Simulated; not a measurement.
# YB2Co3, a composed functional: a self-consistent calculation at fixed positions

Program: an electronic-structure code (development build), plane waves with its own PAW datasets. The cell is a known structure type with other elements put in, at an estimated volume. It was generated, and needn't be a real material.

## Input

Lengths are in Å, energies in eV and positions fractional. Keys for the starting density, mixing and convergence are left out.

```yaml
crystal:
  lattice:
    - [5.258174, 0.0, 0.0]
    - [-2.629087, 4.553717, 0.0]
    - [0.0, 0.0, 2.904899]
  atoms:
    - { symbol: "Y", position: [0.0, 0.0, 0.0] }
    - { symbol: B, position: [0.3333, 0.6667, 0.0] }
    - { symbol: B, position: [0.6666, 0.3333, 0.0] }
    - { symbol: Co, position: [0.5, 0.0, 0.5] }
    - { symbol: Co, position: [0.5, 0.5, 0.5] }
    - { symbol: Co, position: [0.0, 0.5, 0.5] }
kpoints:
  mp_grid: { grid: [2, 2, 4], shift: [0, 0, 0] }
magnetization:
  spin_polarized: false
scf:
  occupations: { method: gaussian, width: 0.0878 }
hamiltonian:
  pseudopotentials: { kind: paw }
  xc:
    exchange: hjs_pbesol
    correlation: pbesol
    exx: { coeff: 0.243, omega: 0.226 }
basis:
  ecutwfc: 420
```

## Result

The hybrid ran on the mesh above. Its free energy and density were then corrected to a 4×4×6 mesh, by adding the change that a PBEsol run showed between the two meshes.

- Free energy: -19421.4477 eV per cell, -3236.9080 eV per atom (its zero depends on the PAW datasets)
- Valence electrons: 68
- k-points at the start of the run: 9
- Spin: not polarised

Electrons near each atom are the smooth valence density's integral over a sphere (radii in Å: Y 1.40, B 1.15, Co 1.39). The spheres may overlap, only waves up to 11 Å⁻¹ are summed, and the values aren't ionic charges.

| Atom | Electrons |
|---|---|
| Y 1 | 8.96 |
| B 2 | 2.92 |
| B 3 | 2.92 |
| Co 4 | 17.21 |
| Co 5 | 17.21 |
| Co 6 | 17.21 |

Long-wave Fourier components of the smooth valence density, as its integral over the cell times exp(-iG·r), in electrons:

| h k l | d, Å | Re | Im |
|---|---|---|---|
| 0 1 0 | 4.554 | -9.30 | 0.00 |
| 1 0 0 | 4.554 | -9.31 | 0.00 |
| 1 -1 0 | 4.554 | -9.31 | 0.00 |
| 0 0 1 | 2.905 | -29.7 | 0.00 |
| 1 1 0 | 2.629 | -5.35 | 0.00 |
| 1 -2 0 | 2.629 | -5.35 | 0.00 |
| 2 -1 0 | 2.629 | -5.35 | 0.00 |
| 0 1 1 | 2.449 | 14.3 | 0.00 |
| 0 1 -1 | 2.449 | 14.3 | 0.00 |
| 1 0 1 | 2.449 | 14.3 | 0.00 |
| 1 0 -1 | 2.449 | 14.3 | 0.00 |
| 1 -1 1 | 2.449 | 14.3 | 0.00 |
| 1 -1 -1 | 2.449 | 14.3 | 0.00 |
| 0 2 0 | 2.277 | 34.5 | 0.00 |

This state isn't known to be the ground state.
